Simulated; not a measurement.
# Ge2Zn2S8Li4, LDA: a self-consistent calculation at fixed positions

Program: an electronic-structure code (development build), plane waves with its own PAW datasets. The cell is disordered. It was generated, and needn't be a real material.

## Input

Lengths are in Å, energies in eV and positions fractional. Keys for the starting density, mixing and convergence are left out.

```yaml
crystal:
  lattice:
    - [8.422041, -0.652717, -0.07149]
    - [-0.577068, 5.558975, 0.810172]
    - [0.348188, 0.818172, 7.050348]
  atoms:
    - { symbol: Ge, position: [0.687457, 0.950186, 0.403933] }
    - { symbol: Ge, position: [0.275971, 0.086123, 0.848572] }
    - { symbol: Zn, position: [0.062159, 0.768264, 0.67574] }
    - { symbol: Zn, position: [0.166649, 0.239961, 0.172604] }
    - { symbol: S, position: [0.168601, 0.480779, 0.461347] }
    - { symbol: S, position: [0.427766, 0.284338, 0.484429] }
    - { symbol: S, position: [0.950582, 0.1273, 0.807369] }
    - { symbol: S, position: [0.858341, 0.297119, 0.093906] }
    - { symbol: S, position: [0.734833, 0.667421, 0.760622] }
    - { symbol: S, position: [0.474987, 0.152433, 0.16229] }
    - { symbol: S, position: [0.34596, 0.599732, 0.732962] }
    - { symbol: S, position: [0.34565, 0.706351, 0.134723] }
    - { symbol: Li, position: [0.658248, 0.616783, 0.153299] }
    - { symbol: Li, position: [0.616368, 0.0761, 0.829072] }
    - { symbol: Li, position: [0.833529, 0.428732, 0.492595] }
    - { symbol: Li, position: [0.023027, 0.749733, 0.136468] }
kpoints:
  mp_grid: { grid: [2, 4, 3], shift: [0.5, 0.5, 0.0] }
magnetization:
  spin_polarized: false
scf:
  occupations: { method: fermi_dirac }
  lower_state_search: "off"
hamiltonian:
  pseudopotentials: { kind: paw }
  xc: lda
basis:
  ecutwfc: 420
```

## Result

- Free energy: -22686.0957 eV per cell, -1417.8810 eV per atom (its zero depends on the PAW datasets)
- Energy extrapolated to zero smearing: -22685.9610 eV per cell
- Valence electrons: 112
- k-points at the start of the run: 12
- Spin: not polarised

Electrons near each atom are the smooth valence density's integral over a sphere (radii in Å: Ge 1.40, Zn 1.40, S 1.32, Li 1.40). The spheres may overlap, only waves up to 11 Å⁻¹ are summed, and the values aren't ionic charges.

| Atom | Electrons |
|---|---|
| Ge 1 | 12.49 |
| Ge 2 | 12.58 |
| Zn 3 | 10.91 |
| Zn 4 | 10.94 |
| S 5 | 5.05 |
| S 6 | 5.02 |
| S 7 | 5.05 |
| S 8 | 5.07 |
| S 9 | 5.07 |
| S 10 | 5.08 |
| S 11 | 4.97 |
| S 12 | 5.06 |
| Li 13 | 2.49 |
| Li 14 | 2.43 |
| Li 15 | 2.48 |
| Li 16 | 2.48 |

Long-wave Fourier components of the smooth valence density, as the integral over the cell of the density times exp(-iG·r), in electrons:

| h k l | d, Å | Re | Im |
|---|---|---|---|
| 1 0 0 | 8.284 | 3.81 | -14.5 |
| 0 0 1 | 6.857 | 0.79 | 3.66 |
| 1 0 1 | 5.504 | 8.53 | -3.79 |
| 0 1 0 | 5.364 | 13.6 | -6.17 |
| 1 0 -1 | 5.085 | -5.20 | -19.5 |
| 1 -1 0 | 4.961 | 5.69 | 0.18 |
| 0 1 1 | 4.888 | -9.18 | -8.62 |
| 1 -1 -1 | 4.448 | -15.3 | -9.37 |
| 1 1 0 | 4.151 | -14.8 | 5.16 |
| 2 0 0 | 4.142 | -16.3 | -8.88 |
| 1 1 1 | 4.006 | 2.90 | -12.8 |
| 0 1 -1 | 3.774 | 15.1 | -14.4 |
| 1 -1 1 | 3.695 | 23.7 | -6.75 |
| 2 0 1 | 3.679 | -10.3 | 11.4 |

This state isn't known to be the ground state.
